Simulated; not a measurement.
# As2CaMg2, r2SCAN: a self-consistent calculation at fixed positions

Program: an electronic-structure code (development build), plane waves with its own PAW datasets. The cell is a known structure type with other elements put in, then strained and with its atoms displaced. It was generated, and needn't be a real material.

## Input

Lengths are in Å, energies in eV and positions fractional. Keys for the starting density, mixing and convergence are left out.

```yaml
crystal:
  lattice:
    - [4.272902, -0.094794, 0.045661]
    - [-2.218545, 3.730916, -0.191008]
    - [0.076906, -0.32708, 7.139185]
  atoms:
    - { symbol: As, position: [0.356327, 0.682446, 0.257565] }
    - { symbol: As, position: [0.674517, 0.317822, 0.727857] }
    - { symbol: Ca, position: [0.004371, 0.999535, 0.988717] }
    - { symbol: Mg, position: [0.331097, 0.653556, 0.636559] }
    - { symbol: Mg, position: [0.670413, 0.313902, 0.361734] }
kpoints:
  mp_grid: { grid: [5, 5, 3], shift: [0.5, 0.5, 0.5] }
magnetization:
  spin_polarized: false
scf:
  occupations: { method: cold, width: 0.1041 }
  lower_state_search: "off"
hamiltonian:
  pseudopotentials: { kind: paw }
  xc: r2scan
basis:
  ecutwfc: 500
```

## Result

- Free energy: -15408.8571 eV per cell, -3081.7714 eV per atom (its zero depends on the PAW datasets)
- Energy extrapolated to zero smearing: -15408.8571 eV per cell
- Valence electrons: 60
- k-points at the start of the run: 38
- Spin: not polarised

Electrons near each atom are the smooth valence density's integral over a sphere (radii in Å: As 1.40, Ca 1.40, Mg 1.40). The spheres may overlap, only waves up to 11 Å⁻¹ are summed, and the values aren't ionic charges.

| Atom | Electrons |
|---|---|
| As 1 | 14.33 |
| As 2 | 14.37 |
| Ca 3 | 8.38 |
| Mg 4 | 9.14 |
| Mg 5 | 9.15 |

Long-wave Fourier components of the smooth valence density, as the integral over the cell of the density times exp(-iG·r), in electrons:

| h k l | d, Å | Re | Im |
|---|---|---|---|
| 0 0 1 | 7.116 | -5.84 | 0.40 |
| 1 -1 0 | 3.761 | -14.2 | 1.89 |
| 0 1 0 | 3.669 | -10.4 | -0.72 |
| 1 0 0 | 3.623 | -13.2 | 1.07 |
| 0 0 2 | 3.558 | -18.2 | -1.16 |
| 1 -1 1 | 3.415 | 21.4 | -0.29 |
| 0 1 -1 | 3.389 | 1.52 | 1.89 |
| 1 0 -1 | 3.267 | 19.7 | -3.26 |
| 1 -1 -1 | 3.242 | 3.68 | 0.16 |
| 1 0 1 | 3.191 | 3.47 | 1.11 |
| 0 1 1 | 3.147 | 20.5 | 0.75 |
| 0 1 -2 | 2.679 | 5.10 | -2.68 |
| 1 -1 2 | 2.670 | 24.4 | -0.65 |
| 1 0 -2 | 2.576 | 23.8 | -2.29 |

This state isn't known to be the ground state.
